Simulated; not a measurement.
# Ce4MnN6, a composed functional +U: a self-consistent calculation at fixed positions

Program: an electronic-structure code (development build), plane waves with its own PAW datasets. The cell is a crystal's, with a point defect. It was generated, and needn't be a real material.

## Input

Lengths are in Å, energies in eV and positions fractional. Keys for the starting density, mixing and convergence are left out.

```yaml
crystal:
  lattice:
    - [-0.077449, 6.532146, 0.012673]
    - [3.671505, -0.042158, 0.00646]
    - [1.805658, 1.600497, -6.247868]
  atoms:
    - { symbol: Ce, position: [0.173574, 0.342697, 0.276973] }
    - { symbol: Ce, position: [0.67973, 0.358677, 0.309513] }
    - { symbol: Ce, position: [0.320288, 0.632635, 0.697301] }
    - { symbol: Ce, position: [0.834793, 0.634621, 0.714914] }
    - { symbol: Mn, position: [0.5145, 0.991494, 0.993729] }
    - { symbol: "N", position: [0.99569, 0.482642, 0.01504] }
    - { symbol: "N", position: [0.493089, 0.506117, 0.008062] }
    - { symbol: "N", position: [0.079241, 0.160531, 0.698726] }
    - { symbol: "N", position: [0.560693, 0.164347, 0.663253] }
    - { symbol: "N", position: [0.422234, 0.840119, 0.34205] }
    - { symbol: "N", position: [0.910132, 0.828673, 0.331008] }
kpoints:
  mp_grid: { grid: [3, 5, 3], shift: [0.0, 0.5, 0.5] }
magnetization:
  spin_polarized: false
scf:
  occupations: { method: fermi_dirac }
hamiltonian:
  pseudopotentials: { kind: paw }
  xc: { exchange: { slater: 0.47, pbe: 0.53 }, correlation: pbesol }
  hubbard:
    projectors: all-electron-ortho-atomic
    sites:
      - { species: Ce, l: f, u: 6.29, j: 0.62 }
      - { species: Mn, l: d, u: 5.66, j: 0.95 }
basis:
  ecutwfc: 420
```

## Result

- Free energy: -32012.3002 eV per cell, -2910.2091 eV per atom (its zero depends on the PAW datasets)
- Energy extrapolated to zero smearing: -32012.2118 eV per cell
- Valence electrons: 93
- k-points at the start of the run: 23
- Spin: not polarised

Electrons near each atom are the smooth valence density's integral over a sphere (radii in Å: Ce 1.40, Mn 1.40, N 1.02). The spheres may overlap, only waves up to 11 Å⁻¹ are summed, and the values aren't ionic charges.

| Atom | Electrons |
|---|---|
| Ce 1 | 9.45 |
| Ce 2 | 9.55 |
| Ce 3 | 9.55 |
| Ce 4 | 9.43 |
| Mn 5 | 15.54 |
| N 6 | 4.67 |
| N 7 | 5.07 |
| N 8 | 4.77 |
| N 9 | 4.91 |
| N 10 | 4.88 |
| N 11 | 4.80 |

Eigenvalues of the Hubbard occupation matrices (for one spin):

- Ce 1 4f: 0.02 0.03 0.04 0.04 0.05 0.06 0.09
- Ce 2 4f: 0.02 0.03 0.03 0.04 0.05 0.06 0.12
- Ce 3 4f: 0.02 0.03 0.03 0.03 0.05 0.07 0.13
- Ce 4 4f: 0.02 0.03 0.03 0.04 0.05 0.06 0.11
- Mn 5 3d: 0.23 0.36 0.59 0.79 0.90

Long-wave Fourier components of the smooth valence density, as its integral over the cell times exp(-iG·r), in electrons:

| h k l | d, Å | Re | Im |
|---|---|---|---|
| 1 0 0 | 6.325 | -12.8 | 0.74 |
| 0 0 1 | 6.254 | 4.11 | 0.34 |
| 1 0 1 | 5.132 | -9.94 | 0.04 |
| 1 0 -1 | 3.979 | -10.7 | 0.59 |
| 0 1 0 | 3.526 | -2.78 | -0.27 |
| 0 1 1 | 3.519 | -1.48 | 0.23 |
| 1 -1 0 | 3.206 | -10.5 | 1.47 |
| 2 0 0 | 3.163 | 14.4 | -0.40 |
| 2 0 1 | 3.157 | 12.2 | -1.16 |
| 1 1 1 | 3.141 | -12.1 | -0.45 |
| 1 0 2 | 3.130 | -15.5 | 0.98 |
| 0 0 2 | 3.127 | -6.27 | 0.67 |
| 1 -1 -1 | 3.013 | -9.43 | 3.40 |
| 1 1 0 | 2.967 | -11.4 | -0.26 |

This state isn't known to be the ground state.
